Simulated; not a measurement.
# Rh3Y, PBE +U: a self-consistent calculation at fixed positions

Program: an electronic-structure code (development build), plane waves with its own PAW datasets. The cell is a known structure type with other elements put in, at an estimated volume. It was generated, and needn't be a real material.

## Input

Lengths are in Å, energies in eV and positions fractional. Keys for the starting density, mixing and convergence are left out.

```yaml
crystal:
  lattice:
    - [3.924069, 0.0, 0.0]
    - [0.0, 3.924069, 0.0]
    - [0.0, 0.0, 3.924069]
  atoms:
    - { symbol: Rh, position: [0.0, 0.5, 0.5] }
    - { symbol: Rh, position: [0.5, 0.0, 0.5] }
    - { symbol: Rh, position: [0.5, 0.5, 0.0] }
    - { symbol: "Y", position: [0.0, 0.0, 0.0] }
kpoints:
  mp_grid: { grid: [5, 5, 5], shift: [0.5, 0.5, 0.5] }
magnetization:
  spin_polarized: false
scf:
  occupations: { method: fermi_dirac }
  lower_state_search: "off"
hamiltonian:
  pseudopotentials: { kind: paw }
  xc: pbe
  hubbard:
    projectors: all-electron-ortho-atomic
    sites: [{ species: "Y", l: d, u_eff: 1.45 }]
basis:
  ecutwfc: 420
```

## Result

- Free energy: -23057.6617 eV per cell, -5764.4154 eV per atom (its zero depends on the PAW datasets)
- Energy extrapolated to zero smearing: -23057.6066 eV per cell
- Valence electrons: 62
- k-points at the start of the run: 10
- Spin: not polarised

Electrons near each atom are the smooth valence density's integral over a sphere (radii in Å: Rh 1.40, Y 1.40). The spheres may overlap, only waves up to 11 Å⁻¹ are summed, and the values aren't ionic charges.

| Atom | Electrons |
|---|---|
| Rh 1 | 16.45 |
| Rh 2 | 16.45 |
| Rh 3 | 16.45 |
| Y 4 | 9.38 |

Eigenvalues of the Hubbard occupation matrices (for one spin):

- Y 4 4d: 0.22 0.22 0.25 0.25 0.25

Long-wave Fourier components of the smooth valence density, as the integral over the cell of the density times exp(-iG·r), in electrons:

| h k l | d, Å | Re | Im |
|---|---|---|---|
| 0 0 1 | 3.924 | -5.93 | 0.00 |
| 0 1 0 | 3.924 | -5.93 | 0.00 |
| 1 0 0 | 3.924 | -5.93 | 0.00 |
| 0 1 1 | 2.775 | -5.19 | 0.00 |
| 0 1 -1 | 2.775 | -5.19 | 0.00 |
| 1 0 1 | 2.775 | -5.19 | 0.00 |
| 1 0 -1 | 2.775 | -5.19 | 0.00 |
| 1 1 0 | 2.775 | -5.19 | 0.00 |
| 1 -1 0 | 2.775 | -5.19 | 0.00 |
| 1 1 1 | 2.266 | 27.4 | 0.00 |
| 1 1 -1 | 2.266 | 27.4 | 0.00 |
| 1 -1 1 | 2.266 | 27.4 | 0.00 |
| 1 -1 -1 | 2.266 | 27.4 | 0.00 |
| 0 0 2 | 1.962 | 22.1 | 0.00 |

This state isn't known to be the ground state.
